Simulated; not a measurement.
# FeSnCu2S4, a composed functional: a self-consistent calculation at fixed positions

Program: an electronic-structure code (development build), plane waves with its own PAW datasets. The cell is strained, with displaced atoms. It was generated, and needn't be a real material.

## Input

Lengths are in Å, energies in eV and positions fractional. Keys for the starting density, mixing and convergence are left out.

```yaml
crystal:
  lattice:
    - [-0.028089, 5.542033, 0.008995]
    - [5.442785, -0.028089, -0.024552]
    - [2.731462, 2.748137, -5.339016]
  atoms:
    - { symbol: Fe, position: [0.002786, 0.030042, 0.979829] }
    - { symbol: Sn, position: [0.496781, 0.495726, 0.997992] }
    - { symbol: Cu, position: [0.266045, 0.754704, 0.487223] }
    - { symbol: Cu, position: [0.751122, 0.236492, 0.513424] }
    - { symbol: S, position: [0.370015, 0.38119, 0.740135] }
    - { symbol: S, position: [0.636693, 0.110123, 0.262903] }
    - { symbol: S, position: [0.899329, 0.887062, 0.72761] }
    - { symbol: S, position: [0.131991, 0.629312, 0.263378] }
kpoints:
  mp_grid: { grid: [4, 4, 4], shift: [0.5, 0.0, 0.0] }
magnetization:
  spin_polarized: false
scf:
  occupations: { method: fermi_dirac }
  lower_state_search: "off"
hamiltonian:
  pseudopotentials: { kind: paw }
  xc: { exchange: { rpw86: 0.8, pbe: 0.2 }, correlation: pbesol }
basis:
  ecutwfc: 420
```

## Result

- Free energy: -27551.0498 eV per cell, -3443.8812 eV per atom (its zero depends on the PAW datasets)
- Energy extrapolated to zero smearing: -27550.9029 eV per cell
- Valence electrons: 92
- k-points at the start of the run: 32
- Spin: not polarised

Electrons near each atom are the smooth valence density's integral over a sphere (radii in Å: Fe 1.40, Sn 1.40, Cu 1.40, S 1.32). The spheres may overlap, only waves up to 11 Å⁻¹ are summed, and the values aren't ionic charges.

| Atom | Electrons |
|---|---|
| Fe 1 | 15.57 |
| Sn 2 | 12.40 |
| Cu 3 | 18.83 |
| Cu 4 | 18.65 |
| S 5 | 5.51 |
| S 6 | 5.45 |
| S 7 | 5.44 |
| S 8 | 5.42 |

Long-wave Fourier components of the smooth valence density, as the integral over the cell of the density times exp(-iG·r), in electrons:

| h k l | d, Å | Re | Im |
|---|---|---|---|
| 0 0 1 | 5.331 | -10.7 | 1.97 |
| 1 0 0 | 4.924 | 2.01 | -0.90 |
| 1 0 1 | 4.911 | 2.04 | 1.47 |
| 0 1 1 | 4.865 | 4.03 | -1.79 |
| 0 1 0 | 4.830 | 5.12 | -2.56 |
| 1 -1 0 | 3.903 | -9.54 | 5.42 |
| 1 1 1 | 3.863 | -9.57 | -0.22 |
| 1 -1 -1 | 3.162 | 49.1 | -13.4 |
| 1 -1 1 | 3.136 | 49.4 | 12.2 |
| 1 1 2 | 3.135 | 49.1 | -11.0 |
| 1 1 0 | 3.122 | 50.0 | 8.39 |
| 1 0 -1 | 2.996 | 6.37 | -2.26 |
| 0 1 2 | 2.988 | 0.23 | -0.17 |
| 1 0 2 | 2.987 | 6.37 | 2.12 |

This state isn't known to be the ground state. Spin polarisation was switched off, and a magnetic state may lie much lower.
